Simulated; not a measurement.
# Au4Sb8, r2SCAN: a self-consistent calculation at fixed positions

Program: an electronic-structure code (development build), plane waves with its own PAW datasets. The cell is a slab in vacuum. It was generated, and needn't be a real material.

## Input

Lengths are in Å, energies in eV and positions fractional. Keys for the starting density, mixing and convergence are left out.

```yaml
crystal:
  lattice:
    - [6.685701, 0.0, 0.0]
    - [0.001676, 6.724179, 0.0]
    - [0.0, 0.0, 23.03382998]
  atoms:
    - { symbol: Au, position: [0.005978, 0.99712, 0.48338977] }
    - { symbol: Au, position: [0.989069, 0.500977, 0.63097757] }
    - { symbol: Au, position: [0.493941, 0.006733, 0.62853165] }
    - { symbol: Au, position: [0.510422, 0.505541, 0.47815688] }
    - { symbol: Sb, position: [0.387858, 0.368512, 0.59024141] }
    - { symbol: Sb, position: [0.620254, 0.877835, 0.52134832] }
    - { symbol: Sb, position: [0.124241, 0.614634, 0.44318353] }
    - { symbol: Sb, position: [0.866491, 0.122225, 0.37351312] }
    - { symbol: Sb, position: [0.617863, 0.622384, 0.36902243] }
    - { symbol: Sb, position: [0.373036, 0.139234, 0.44464063] }
    - { symbol: Sb, position: [0.890474, 0.381453, 0.52203277] }
    - { symbol: Sb, position: [0.128873, 0.870045, 0.59004552] }
kpoints:
  mp_grid: { grid: [3, 3, 1], shift: [0.5, 0.5, 0.0] }
magnetization:
  spin_polarized: false
scf:
  occupations: { method: fermi_dirac }
  lower_state_search: "off"
hamiltonian:
  pseudopotentials: { kind: paw }
  xc: r2scan
efield:
  axis: 3
  dipole_correction: true
  amplitude: 0.239
basis:
  ecutwfc: 500
```

## Result

- Free energy: -104640.9433 eV per cell, -8720.0786 eV per atom (its zero depends on the PAW datasets)
- Energy extrapolated to zero smearing: -104640.8165 eV per cell
- Valence electrons: 196
- k-points at the start of the run: 5
- Spin: not polarised

Electrons near each atom are the smooth valence density's integral over a sphere (radii in Å: Au 1.40, Sb 1.40). The spheres may overlap, only waves up to 11 Å⁻¹ are summed, and the values aren't ionic charges.

| Atom | Electrons |
|---|---|
| Au 1 | 17.93 |
| Au 2 | 17.74 |
| Au 3 | 17.80 |
| Au 4 | 17.95 |
| Sb 5 | 12.93 |
| Sb 6 | 12.99 |
| Sb 7 | 12.96 |
| Sb 8 | 12.83 |
| Sb 9 | 12.85 |
| Sb 10 | 12.97 |
| Sb 11 | 13.01 |
| Sb 12 | 12.96 |

Long-wave Fourier components of the smooth valence density, as its integral over the cell times exp(-iG·r), in electrons:

| h k l | d, Å | Re | Im |
|---|---|---|---|
| 0 0 1 | 23.034 | -166 | 11.0 |
| 0 0 2 | 11.517 | 93.6 | -14.2 |
| 0 0 3 | 7.678 | -20.1 | 6.40 |
| 0 1 0 | 6.724 | -1.56 | -0.99 |
| 1 0 0 | 6.686 | -1.12 | 0.33 |
| 0 1 1 | 6.455 | 1.38 | 1.98 |
| 0 1 -1 | 6.455 | 0.57 | -0.17 |
| 1 0 1 | 6.421 | 14.6 | 2.81 |
| 1 0 -1 | 6.421 | -13.3 | 0.77 |
| 0 1 2 | 5.807 | 0.07 | -2.54 |
| 0 1 -2 | 5.807 | 0.37 | 1.43 |
| 1 0 2 | 5.782 | -16.7 | -6.38 |
| 1 0 -2 | 5.782 | 17.7 | -4.32 |
| 0 0 4 | 5.758 | -19.3 | 9.16 |

This state isn't known to be the ground state.
